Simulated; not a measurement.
# ZrS2Na, a composed functional: a self-consistent calculation at fixed positions

Program: an electronic-structure code (development build), plane waves with its own PAW datasets. The cell is a known structure type with other elements put in, then strained and with its atoms displaced. It was generated, and needn't be a real material.

## Input

Lengths are in Å, energies in eV and positions fractional. Keys for the starting density, mixing and convergence are left out.

```yaml
crystal:
  lattice:
    - [1.843803, 3.244294, 0.04133]
    - [-1.912416, 3.283908, -0.063478]
    - [0.199973, -2.197671, 6.312242]
  atoms:
    - { symbol: Zr, position: [0.965666, 0.034507, 0.011388] }
    - { symbol: S, position: [0.216181, 0.256601, 0.777323] }
    - { symbol: S, position: [0.762917, 0.774743, 0.258758] }
    - { symbol: Na, position: [0.456682, 0.506197, 0.507671] }
kpoints:
  mp_grid: { grid: [6, 6, 3], shift: [0.0, 0.5, 0.5] }
magnetization:
  spin_polarized: false
scf:
  occupations: { method: fermi_dirac, width: 0.1175 }
  lower_state_search: "off"
hamiltonian:
  pseudopotentials: { kind: paw }
  xc: { exchange: r2scan, correlation: pbe }
basis:
  ecutwfc: 500
```

## Result

- Free energy: -7501.8877 eV per cell, -1875.4719 eV per atom (its zero depends on the PAW datasets)
- Energy extrapolated to zero smearing: -7501.8459 eV per cell
- Valence electrons: 33
- k-points at the start of the run: 54
- Spin: not polarised

Electrons near each atom are the smooth valence density's integral over a sphere (radii in Å: Zr 1.40, S 1.32, Na 1.40). The spheres may overlap, only waves up to 11 Å⁻¹ are summed, and the values aren't ionic charges.

| Atom | Electrons |
|---|---|
| Zr 1 | 9.90 |
| S 2 | 5.52 |
| S 3 | 5.51 |
| Na 4 | 8.42 |

Long-wave Fourier components of the smooth valence density, as its integral over the cell times exp(-iG·r), in electrons:

| h k l | d, Å | Re | Im |
|---|---|---|---|
| 0 0 1 | 6.297 | 2.22 | -0.38 |
| 1 1 -1 | 3.219 | -1.86 | -1.60 |
| 0 1 0 | 3.206 | -0.34 | -1.13 |
| 1 0 0 | 3.202 | 0.44 | -0.43 |
| 0 1 -1 | 3.151 | 7.10 | -0.94 |
| 0 0 2 | 3.149 | 7.22 | -0.22 |
| 1 1 0 | 3.079 | 7.07 | 1.74 |
| 1 0 -1 | 3.010 | 6.78 | 2.84 |
| 1 0 1 | 2.720 | 15.8 | 1.95 |
| 1 1 -2 | 2.692 | 15.1 | 3.57 |
| 0 1 1 | 2.632 | 15.0 | -2.82 |
| 0 1 -2 | 2.544 | -2.14 | -0.81 |
| 1 1 1 | 2.463 | -0.99 | -1.53 |
| 1 0 -2 | 2.400 | -2.37 | -0.88 |

This state isn't known to be the ground state.
